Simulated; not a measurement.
# Se2NiSc, r2SCAN: a self-consistent calculation at fixed positions

Program: an electronic-structure code (development build), plane waves with its own PAW datasets. The cell is a known structure type with other elements put in, at an estimated volume. It was generated, and needn't be a real material.

## Input

Lengths are in Å, energies in eV and positions fractional. Keys for the starting density, mixing and convergence are left out.

```yaml
crystal:
  lattice:
    - [1.939911, 3.360022, 0.0]
    - [-1.939911, 3.360022, 0.0]
    - [0.0, 0.0, 6.337331]
  atoms:
    - { symbol: Se, position: [0.3333, 0.3334, 0.776] }
    - { symbol: Se, position: [0.6667, 0.6666, 0.2542] }
    - { symbol: Ni, position: [0.3333, 0.3334, 0.4126] }
    - { symbol: Sc, position: [0.0, 0.0, 0.0] }
kpoints:
  mp_grid: { grid: [5, 5, 3], shift: [0.0, 0.0, 0.5] }
magnetization:
  spin_polarized: false
scf:
  occupations: { method: fermi_dirac }
  lower_state_search: "off"
hamiltonian:
  pseudopotentials: { kind: paw }
  xc: r2scan
basis:
  ecutwfc: 500
```

## Result

- Free energy: -18946.6831 eV per cell, -4736.6708 eV per atom (its zero depends on the PAW datasets)
- Energy extrapolated to zero smearing: -18946.6266 eV per cell
- Valence electrons: 61
- k-points at the start of the run: 24
- Spin: not polarised

Electrons near each atom are the smooth valence density's integral over a sphere (radii in Å: Se 1.40, Ni 1.38, Sc 1.40). The spheres may overlap, only waves up to 11 Å⁻¹ are summed, and the values aren't ionic charges.

| Atom | Electrons |
|---|---|
| Se 1 | 15.23 |
| Se 2 | 15.23 |
| Ni 3 | 17.53 |
| Sc 4 | 9.52 |

Long-wave Fourier components of the smooth valence density, as its integral over the cell times exp(-iG·r), in electrons:

| h k l | d, Å | Re | Im |
|---|---|---|---|
| 0 0 1 | 6.337 | -2.98 | -8.84 |
| 0 1 0 | 3.360 | -12.0 | -12.4 |
| 1 0 0 | 3.360 | -12.0 | -12.4 |
| 1 1 0 | 3.360 | -12.0 | 12.4 |
| 0 0 2 | 3.169 | -9.04 | 16.7 |
| 0 1 1 | 2.969 | 23.7 | 11.8 |
| 0 1 -1 | 2.969 | -1.29 | 4.61 |
| 1 0 1 | 2.969 | 23.7 | 11.8 |
| 1 0 -1 | 2.969 | -1.30 | 4.62 |
| 1 1 1 | 2.969 | -1.30 | -4.62 |
| 1 1 -1 | 2.969 | 23.7 | -11.8 |
| 0 1 2 | 2.305 | 22.1 | -11.9 |
| 0 1 -2 | 2.305 | -0.33 | 1.87 |
| 1 0 2 | 2.305 | 22.1 | -11.9 |

This state isn't known to be the ground state.
